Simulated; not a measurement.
# HoSe2Na, PBE: a self-consistent calculation at fixed positions

Program: an electronic-structure code (development build), plane waves with its own PAW datasets. The cell is a known structure type with other elements put in, then strained and with its atoms displaced. It was generated, and needn't be a real material.

## Input

Lengths are in Å, energies in eV and positions fractional. Keys for the starting density, mixing and convergence are left out.

```yaml
crystal:
  lattice:
    - [2.021997, 3.549924, -0.017937]
    - [-2.094108, 3.591557, 0.031965]
    - [-0.059407, -2.366948, 6.817418]
  atoms:
    - { symbol: Ho, position: [0.062652, 0.969753, 0.011704] }
    - { symbol: Se, position: [0.182488, 0.24107, 0.736892] }
    - { symbol: Se, position: [0.691984, 0.825449, 0.222968] }
    - { symbol: Na, position: [0.439866, 0.542536, 0.486776] }
kpoints:
  mp_grid: { grid: [5, 5, 3], shift: [0.0, 0.5, 0.5] }
magnetization:
  spin_polarized: false
scf:
  occupations: { method: fermi_dirac }
  lower_state_search: "off"
hamiltonian:
  pseudopotentials: { kind: paw }
  xc: pbe
basis:
  ecutwfc: 420
```

## Result

- Free energy: -23746.8772 eV per cell, -5936.7193 eV per atom (its zero depends on the PAW datasets)
- Energy extrapolated to zero smearing: -23746.5277 eV per cell
- Valence electrons: 62
- k-points at the start of the run: 38
- Spin: not polarised

Electrons near each atom are the smooth valence density's integral over a sphere (radii in Å: Ho 1.40, Se 1.40, Na 1.40). The spheres may overlap, only waves up to 11 Å⁻¹ are summed, and the values aren't ionic charges.

| Atom | Electrons |
|---|---|
| Ho 1 | 19.00 |
| Se 2 | 15.02 |
| Se 3 | 15.23 |
| Na 4 | 8.30 |

Long-wave Fourier components of the smooth valence density, as its integral over the cell times exp(-iG·r), in electrons:

| h k l | d, Å | Re | Im |
|---|---|---|---|
| 0 0 1 | 6.821 | 11.8 | -1.86 |
| 0 1 0 | 3.556 | 14.2 | 3.44 |
| 1 1 -1 | 3.515 | -0.29 | -2.64 |
| 1 0 0 | 3.472 | 7.75 | -8.02 |
| 0 0 2 | 3.410 | -1.41 | -6.90 |
| 1 1 0 | 3.375 | -0.95 | -6.36 |
| 0 1 -1 | 3.369 | -0.53 | 8.80 |
| 1 0 -1 | 3.361 | -2.10 | -8.79 |
| 0 1 1 | 2.974 | 41.1 | -1.43 |
| 1 1 -2 | 2.923 | 39.7 | -2.45 |
| 1 0 1 | 2.882 | 36.0 | 7.58 |
| 1 0 -2 | 2.700 | 3.60 | -4.83 |
| 1 1 1 | 2.695 | 10.6 | -3.13 |
| 0 1 -2 | 2.671 | -0.27 | 9.91 |

This state isn't known to be the ground state.
